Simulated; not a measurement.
# Si2Pt2Th, r2SCAN0: a self-consistent calculation at fixed positions

Program: an electronic-structure code (development build), plane waves with its own PAW datasets. The cell is strained, with displaced atoms. It was generated, and needn't be a real material.

## Input

Lengths are in Å, energies in eV and positions fractional. Keys for the starting density, mixing and convergence are left out.

```yaml
crystal:
  lattice:
    - [0.006543, 4.351941, -0.006869]
    - [4.348247, 0.006543, 0.005031]
    - [2.171611, 2.187139, -4.997115]
  atoms:
    - { symbol: Si, position: [0.29518, 0.375895, 0.318537] }
    - { symbol: Si, position: [0.618843, 0.608116, 0.784027] }
    - { symbol: Pt, position: [0.728643, 0.256644, 0.510295] }
    - { symbol: Pt, position: [0.284939, 0.697228, 0.507649] }
    - { symbol: Th, position: [0.966693, 0.033448, 0.04525] }
kpoints:
  mp_grid: { grid: [3, 3, 2], shift: [0, 0, 0] }
magnetization:
  spin_polarized: false
scf:
  occupations: { method: fermi_dirac }
hamiltonian:
  pseudopotentials: { kind: paw }
  xc: r2scan0
basis:
  ecutwfc: 500
```

## Result

The hybrid ran on the mesh above. Its free energy and density were then corrected to a 5×5×4 mesh, by adding the change that an r2SCAN run showed between the two meshes.

- Free energy: -39590.0729 eV per cell, -7918.0146 eV per atom (its zero depends on the PAW datasets)
- Valence electrons: 56
- k-points at the start of the run: 10
- Spin: not polarised

Electrons near each atom are the smooth valence density's integral over a sphere (radii in Å: Si 1.40, Pt 1.40, Th 1.40). The spheres may overlap, only waves up to 11 Å⁻¹ are summed, and the values aren't ionic charges.

| Atom | Electrons |
|---|---|
| Si 1 | 4.31 |
| Si 2 | 3.44 |
| Pt 3 | 17.35 |
| Pt 4 | 17.45 |
| Th 5 | 8.38 |

Long-wave Fourier components of the smooth valence density, as its integral over the cell times exp(-iG·r), in electrons:

| h k l | d, Å | Re | Im |
|---|---|---|---|
| 0 0 1 | 4.996 | -23.0 | -0.34 |
| 1 0 1 | 3.995 | 7.35 | -0.75 |
| 0 1 0 | 3.990 | -2.06 | -2.15 |
| 1 0 0 | 3.985 | -0.89 | 0.93 |
| 0 1 1 | 3.984 | 8.26 | -1.79 |
| 1 1 1 | 3.081 | -16.4 | -2.17 |
| 1 -1 0 | 3.071 | -14.9 | 6.07 |
| 1 0 2 | 2.649 | 0.42 | -0.88 |
| 0 1 -1 | 2.647 | 6.97 | 1.23 |
| 0 1 2 | 2.641 | -1.02 | -2.73 |
| 1 0 -1 | 2.641 | 6.83 | 2.03 |
| 1 1 2 | 2.623 | 21.2 | -1.57 |
| 1 1 0 | 2.622 | 21.3 | 1.87 |
| 1 -1 1 | 2.621 | 20.1 | -4.05 |

This state isn't known to be the ground state.
